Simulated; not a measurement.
# Sn2ZnNa6, r2SCAN: a self-consistent calculation at fixed positions

Program: an electronic-structure code (development build), plane waves with its own PAW datasets. The cell is strained, with displaced atoms. It was generated, and needn't be a real material.

## Input

Lengths are in Å, energies in eV and positions fractional. Keys for the starting density, mixing and convergence are left out.

```yaml
crystal:
  lattice:
    - [0.010763, 5.467702, -0.031443]
    - [5.045928, -2.723943, -0.001896]
    - [1.343387, 0.055561, -9.243556]
  atoms:
    - { symbol: Sn, position: [0.136959, 0.286562, 0.720027] }
    - { symbol: Sn, position: [0.8931, 0.726097, 0.237644] }
    - { symbol: Zn, position: [0.017369, 0.011396, 0.979943] }
    - { symbol: Na, position: [0.546652, 0.986828, 0.718723] }
    - { symbol: Na, position: [0.540141, 0.063145, 0.294104] }
    - { symbol: Na, position: [0.259656, 0.540903, 0.066838] }
    - { symbol: Na, position: [0.736483, 0.447578, 0.94908] }
    - { symbol: Na, position: [0.162585, 0.331421, 0.419587] }
    - { symbol: Na, position: [0.806432, 0.643666, 0.614766] }
kpoints:
  mp_grid: { grid: [4, 4, 2], shift: [0.0, 0.5, 0.5] }
magnetization:
  spin_polarized: false
scf:
  occupations: { method: fermi_dirac }
  lower_state_search: "off"
hamiltonian:
  pseudopotentials: { kind: paw }
  xc: r2scan
basis:
  ecutwfc: 500
```

## Result

- Free energy: -24336.0998 eV per cell, -2704.0111 eV per atom (its zero depends on the PAW datasets)
- Energy extrapolated to zero smearing: -24336.0864 eV per cell
- Valence electrons: 94
- k-points at the start of the run: 16
- Spin: not polarised

Electrons near each atom are the smooth valence density's integral over a sphere (radii in Å: Sn 1.40, Zn 1.40, Na 1.40). The spheres may overlap, only waves up to 11 Å⁻¹ are summed, and the values aren't ionic charges.

| Atom | Electrons |
|---|---|
| Sn 1 | 12.32 |
| Sn 2 | 12.26 |
| Zn 3 | 11.17 |
| Na 4 | 8.28 |
| Na 5 | 8.22 |
| Na 6 | 8.26 |
| Na 7 | 8.25 |
| Na 8 | 8.27 |
| Na 9 | 8.23 |

Long-wave Fourier components of the smooth valence density, as its integral over the cell times exp(-iG·r), in electrons:

| h k l | d, Å | Re | Im |
|---|---|---|---|
| 0 0 1 | 9.238 | 7.96 | 2.12 |
| 0 1 0 | 4.996 | -2.59 | -4.14 |
| 1 0 0 | 4.801 | 17.1 | 2.13 |
| 1 -1 0 | 4.792 | 12.1 | 0.90 |
| 0 1 1 | 4.693 | 12.8 | 4.15 |
| 0 0 2 | 4.619 | -8.75 | -4.44 |
| 1 0 1 | 4.408 | 7.39 | 0.12 |
| 1 -1 -1 | 4.363 | 11.9 | -7.33 |
| 1 -1 1 | 4.152 | -5.15 | -0.76 |
| 0 1 -1 | 4.147 | -11.4 | 2.83 |
| 1 0 -1 | 4.126 | 5.02 | 1.01 |
| 0 1 2 | 3.672 | 1.17 | 3.89 |
| 1 0 2 | 3.472 | 10.2 | -6.30 |
| 1 -1 -2 | 3.431 | 10.1 | 3.00 |

This state isn't known to be the ground state.
